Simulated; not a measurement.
# P2Tl2F8, a composed functional: a self-consistent calculation at fixed positions

Program: an electronic-structure code (development build), plane waves with its own PAW datasets. The cell is a known structure type with other elements put in, at an estimated volume. It was generated, and needn't be a real material.

## Input

Lengths are in Å, energies in eV and positions fractional. Keys for the starting density, mixing and convergence are left out.

```yaml
crystal:
  lattice:
    - [2.842705, 4.220587, 0.0]
    - [2.842705, -4.220587, 0.0]
    - [0.0, 0.0, -7.451629]
  atoms:
    - { symbol: P, position: [0.358, 0.642, 0.75] }
    - { symbol: P, position: [0.642, 0.358, 0.25] }
    - { symbol: Tl, position: [0.0, 0.0, 0.0] }
    - { symbol: Tl, position: [0.0, 0.0, 0.5] }
    - { symbol: F, position: [0.706, 0.766, 0.75] }
    - { symbol: F, position: [0.294, 0.234, 0.25] }
    - { symbol: F, position: [0.766, 0.706, 0.25] }
    - { symbol: F, position: [0.234, 0.294, 0.75] }
    - { symbol: F, position: [0.246, 0.754, 0.93] }
    - { symbol: F, position: [0.754, 0.246, 0.43] }
    - { symbol: F, position: [0.754, 0.246, 0.07] }
    - { symbol: F, position: [0.246, 0.754, 0.57] }
kpoints:
  mp_grid: { grid: [4, 4, 3], shift: [0.0, 0.0, 0.5] }
magnetization:
  spin_polarized: false
scf:
  occupations: { method: gaussian, width: 0.1001 }
  lower_state_search: "off"
hamiltonian:
  pseudopotentials: { kind: paw }
  xc: { exchange: { pbe: 0.33, slater: 0.67 }, correlation: pbesol }
basis:
  ecutwfc: 420
```

## Result

- Free energy: -30190.1925 eV per cell, -2515.8494 eV per atom (its zero depends on the PAW datasets)
- Energy extrapolated to zero smearing: -30190.1925 eV per cell
- Valence electrons: 92
- k-points at the start of the run: 14
- Spin: not polarised

Electrons near each atom are the smooth valence density's integral over a sphere (radii in Å: P 1.39, Tl 1.40, F 0.96). The spheres may overlap, only waves up to 11 Å⁻¹ are summed, and the values aren't ionic charges.

| Atom | Electrons |
|---|---|
| P 1 | 8.08 |
| P 2 | 8.08 |
| Tl 3 | 11.54 |
| Tl 4 | 11.54 |
| F 5 | 6.80 |
| F 6 | 6.80 |
| F 7 | 6.80 |
| F 8 | 6.80 |
| F 9 | 6.82 |
| F 10 | 6.82 |
| F 11 | 6.82 |
| F 12 | 6.82 |

Long-wave Fourier components of the smooth valence density, as its integral over the cell times exp(-iG·r), in electrons:

| h k l | d, Å | Re | Im |
|---|---|---|---|
| 0 1 0 | 4.715 | 14.3 | 0.00 |
| 1 0 0 | 4.715 | 14.3 | 0.00 |
| 1 -1 0 | 4.221 | 15.6 | 0.00 |
| 0 1 1 | 3.985 | -14.5 | 0.00 |
| 0 1 -1 | 3.985 | 14.5 | 0.00 |
| 1 0 1 | 3.985 | 14.5 | 0.00 |
| 1 0 -1 | 3.985 | -14.5 | 0.00 |
| 0 0 2 | 3.726 | 3.86 | 0.00 |
| 1 -1 1 | 3.672 | -12.5 | 0.00 |
| 1 -1 -1 | 3.672 | 12.5 | 0.00 |
| 0 1 2 | 2.923 | 17.6 | 0.00 |
| 0 1 -2 | 2.923 | 17.6 | 0.00 |
| 1 0 2 | 2.923 | 17.6 | 0.00 |
| 1 0 -2 | 2.923 | 17.6 | 0.00 |

This state isn't known to be the ground state.
